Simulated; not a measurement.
# K2Sn2As2, r2SCAN: a self-consistent calculation at fixed positions

Program: an electronic-structure code (development build), plane waves with its own PAW datasets. The cell is strained, with displaced atoms. It was generated, and needn't be a real material.

## Input

Lengths are in Å, energies in eV and positions fractional. Keys for the starting density, mixing and convergence are left out.

```yaml
crystal:
  lattice:
    - [4.074508, -0.02859, 0.065588]
    - [-2.062014, 3.408867, 0.023277]
    - [0.20492, 0.202286, 12.620649]
  atoms:
    - { symbol: K, position: [0.314446, 0.629825, 0.987462] }
    - { symbol: K, position: [0.648212, 0.310133, 0.487777] }
    - { symbol: Sn, position: [0.996779, 0.005529, 0.275602] }
    - { symbol: Sn, position: [0.962207, 0.977102, 0.783323] }
    - { symbol: As, position: [0.340213, 0.684284, 0.675844] }
    - { symbol: As, position: [0.677477, 0.300073, 0.177858] }
kpoints:
  mp_grid: { grid: [5, 5, 2], shift: [0.0, 0.5, 0.5] }
magnetization:
  spin_polarized: false
scf:
  occupations: { method: fermi_dirac }
  lower_state_search: "off"
hamiltonian:
  pseudopotentials: { kind: paw }
  xc: r2scan
basis:
  ecutwfc: 500
```

## Result

- Free energy: -24893.9681 eV per cell, -4148.9947 eV per atom (its zero depends on the PAW datasets)
- Energy extrapolated to zero smearing: -24893.9676 eV per cell
- Valence electrons: 76
- k-points at the start of the run: 25
- Spin: not polarised

Electrons near each atom are the smooth valence density's integral over a sphere (radii in Å: K 1.40, Sn 1.40, As 1.40). The spheres may overlap, only waves up to 11 Å⁻¹ are summed, and the values aren't ionic charges.

| Atom | Electrons |
|---|---|
| K 1 | 7.87 |
| K 2 | 7.86 |
| Sn 3 | 12.34 |
| Sn 4 | 12.29 |
| As 5 | 14.13 |
| As 6 | 14.21 |

Long-wave Fourier components of the smooth valence density, as the integral over the cell of the density times exp(-iG·r), in electrons:

| h k l | d, Å | Re | Im |
|---|---|---|---|
| 0 0 1 | 12.611 | 0.47 | -0.18 |
| 0 0 2 | 6.305 | -24.0 | -10.5 |
| 0 0 3 | 4.204 | -1.15 | 1.25 |
| 1 -1 0 | 3.515 | -0.99 | 3.21 |
| 1 0 0 | 3.469 | 1.73 | 2.32 |
| 1 -1 1 | 3.396 | -15.7 | 4.07 |
| 0 1 0 | 3.393 | 4.37 | -0.50 |
| 1 0 1 | 3.384 | 18.0 | -1.85 |
| 1 -1 -1 | 3.377 | 16.5 | 0.93 |
| 1 0 -1 | 3.307 | -13.7 | 0.51 |
| 0 1 1 | 3.304 | -21.1 | -0.72 |
| 0 1 -1 | 3.250 | 19.2 | 1.58 |
| 0 0 4 | 3.153 | 16.6 | 11.7 |
| 1 0 2 | 3.098 | -14.8 | 10.3 |

This state isn't known to be the ground state.
